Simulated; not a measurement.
# S7SrAl2B2Se, a composed functional: a self-consistent calculation at fixed positions

Program: an electronic-structure code (development build), plane waves with its own PAW datasets. The cell is a crystal's, with a point defect. It was generated, and needn't be a real material.

## Input

Lengths are in Å, energies in eV and positions fractional. Keys for the starting density, mixing and convergence are left out.

```yaml
crystal:
  lattice:
    - [3.013231, 5.299099, -0.04841]
    - [-3.014887, 5.300055, -0.044313]
    - [-0.006114, -3.620146, 9.956721]
  atoms:
    - { symbol: S, position: [0.510644, 0.493675, 0.494888] }
    - { symbol: S, position: [0.316715, 0.956505, 0.790012] }
    - { symbol: S, position: [0.510714, 0.319184, 0.793002] }
    - { symbol: S, position: [0.958457, 0.506878, 0.788446] }
    - { symbol: S, position: [0.463586, 0.06519, 0.211607] }
    - { symbol: S, position: [0.048646, 0.673168, 0.212655] }
    - { symbol: S, position: [0.683326, 0.478219, 0.208241] }
    - { symbol: Sr, position: [0.00332, 0.979869, 0.004988] }
    - { symbol: Al, position: [0.573339, 0.570697, 0.708391] }
    - { symbol: Al, position: [0.432101, 0.41754, 0.283191] }
    - { symbol: B, position: [0.749656, 0.736572, 0.204992] }
    - { symbol: B, position: [0.260626, 0.270714, 0.795794] }
    - { symbol: Se, position: [0.978044, 0.873205, 0.54397] }
kpoints:
  mp_grid: { grid: [4, 4, 2], shift: [0.5, 0.5, 0.5] }
magnetization:
  spin_polarized: false
scf:
  occupations: { method: fermi_dirac }
  lower_state_search: "off"
hamiltonian:
  pseudopotentials: { kind: paw }
  xc: { exchange: r2scan, correlation: pbe }
total_charge: 1
basis:
  ecutwfc: 500
```

## Result

- Free energy: -16778.7770 eV per cell, -1290.6752 eV per atom (its zero depends on the PAW datasets)
- Energy extrapolated to zero smearing: -16778.6951 eV per cell
- Valence electrons: 79
- k-points at the start of the run: 16
- Spin: not polarised

Electrons near each atom are the smooth valence density's integral over a sphere (radii in Å: S 1.32, Sr 1.40, Al 1.40, B 1.15, Se 1.40). The spheres may overlap, only waves up to 11 Å⁻¹ are summed, and the values aren't ionic charges.

| Atom | Electrons |
|---|---|
| S 1 | 5.45 |
| S 2 | 5.66 |
| S 3 | 5.71 |
| S 4 | 5.83 |
| S 5 | 5.70 |
| S 6 | 5.86 |
| S 7 | 5.63 |
| Sr 8 | 7.87 |
| Al 9 | 2.88 |
| Al 10 | 3.27 |
| B 11 | 3.44 |
| B 12 | 3.79 |
| Se 13 | 14.48 |

Long-wave Fourier components of the smooth valence density, as its integral over the cell times exp(-iG·r), in electrons:

| h k l | d, Å | Re | Im |
|---|---|---|---|
| 0 0 1 | 9.925 | -2.81 | 3.58 |
| 1 1 -1 | 5.233 | -9.87 | -11.5 |
| 0 1 0 | 5.155 | 4.25 | 9.17 |
| 1 0 0 | 5.151 | 9.29 | 1.16 |
| 1 1 0 | 4.965 | 11.3 | 11.7 |
| 0 0 2 | 4.962 | -6.88 | -7.26 |
| 1 0 -1 | 4.957 | -8.56 | -5.93 |
| 0 1 -1 | 4.955 | -2.57 | -11.3 |
| 1 1 -2 | 4.353 | 18.2 | 13.3 |
| 0 1 1 | 4.270 | 4.47 | -5.79 |
| 1 0 1 | 4.264 | 3.20 | 1.14 |
| 1 0 -2 | 3.953 | 12.1 | 9.42 |
| 0 1 -2 | 3.949 | 5.90 | 13.8 |
| 1 1 1 | 3.925 | -6.56 | -7.12 |

This state isn't known to be the ground state.
